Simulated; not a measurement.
# Bi2Na6, a composed functional: a self-consistent calculation at fixed positions

Program: an electronic-structure code (development build), plane waves with its own PAW datasets. The cell is a known structure type with other elements put in, at an estimated volume, with no exact symmetry. It was generated, and needn't be a real material.

## Input

Lengths are in Å, energies in eV and positions fractional. Keys for the starting density, mixing and convergence are left out.

```yaml
crystal:
  lattice:
    - [5.51099114, -0.0984036, -0.06574297]
    - [-2.84071591, 4.92438815, 0.00663167]
    - [-0.11651044, -0.05369709, 10.20448313]
  atoms:
    - { symbol: Bi, position: [0.335757, 0.626094, 0.243358] }
    - { symbol: Bi, position: [0.704339, 0.358721, 0.758142] }
    - { symbol: Na, position: [0.002884, 0.020449, 0.276722] }
    - { symbol: Na, position: [0.018178, 0.018752, 0.725828] }
    - { symbol: Na, position: [0.296874, 0.659648, 0.585686] }
    - { symbol: Na, position: [0.661433, 0.347498, 0.100885] }
    - { symbol: Na, position: [0.375979, 0.682272, 0.929763] }
    - { symbol: Na, position: [0.690325, 0.369429, 0.431474] }
kpoints:
  mp_grid: { grid: [2, 2, 1], shift: [0, 0, 0] }
magnetization:
  spin_polarized: false
scf:
  occupations: { method: fermi_dirac }
hamiltonian:
  pseudopotentials: { kind: paw }
  xc:
    exchange: pbe
    correlation: pbe
    exx: { coeff: 0.169, omega: 0.295 }
basis:
  ecutwfc: 420
```

## Result

The hybrid ran on the mesh above. Its free energy and density were then corrected to a 4×4×2 mesh, by adding the change that a PBE run showed between the two meshes.

- Free energy: -33720.1905 eV per cell, -4215.0238 eV per atom (its zero depends on the PAW datasets)
- Valence electrons: 84
- k-points at the start of the run: 4
- Spin: not polarised

Electrons near each atom are the smooth valence density's integral over a sphere (radii in Å: Bi 1.40, Na 1.40). The spheres may overlap, only waves up to 11 Å⁻¹ are summed, and the values aren't ionic charges.

| Atom | Electrons |
|---|---|
| Bi 1 | 12.90 |
| Bi 2 | 12.88 |
| Na 3 | 8.27 |
| Na 4 | 8.25 |
| Na 5 | 8.21 |
| Na 6 | 8.20 |
| Na 7 | 8.19 |
| Na 8 | 8.21 |

Long-wave Fourier components of the smooth valence density, as its integral over the cell times exp(-iG·r), in electrons:

| h k l | d, Å | Re | Im |
|---|---|---|---|
| 0 0 1 | 10.202 | -1.91 | -0.58 |
| 0 0 2 | 5.101 | -22.7 | -1.93 |
| 0 1 0 | 4.873 | -17.4 | -1.07 |
| 1 -1 0 | 4.869 | -8.19 | 1.61 |
| 1 0 0 | 4.723 | -8.41 | 1.06 |
| 1 -1 -1 | 4.421 | -8.05 | 5.85 |
| 0 1 -1 | 4.416 | -5.36 | -1.15 |
| 0 1 1 | 4.378 | 2.93 | 3.10 |
| 1 -1 1 | 4.369 | 7.19 | -2.01 |
| 1 0 -1 | 4.329 | 0.08 | -2.12 |
| 1 0 1 | 4.245 | -12.6 | 3.01 |
| 1 -1 -2 | 3.549 | -11.9 | -3.79 |
| 0 1 -2 | 3.543 | -8.99 | 2.56 |
| 1 0 -2 | 3.511 | -9.86 | -0.17 |

This state isn't known to be the ground state.
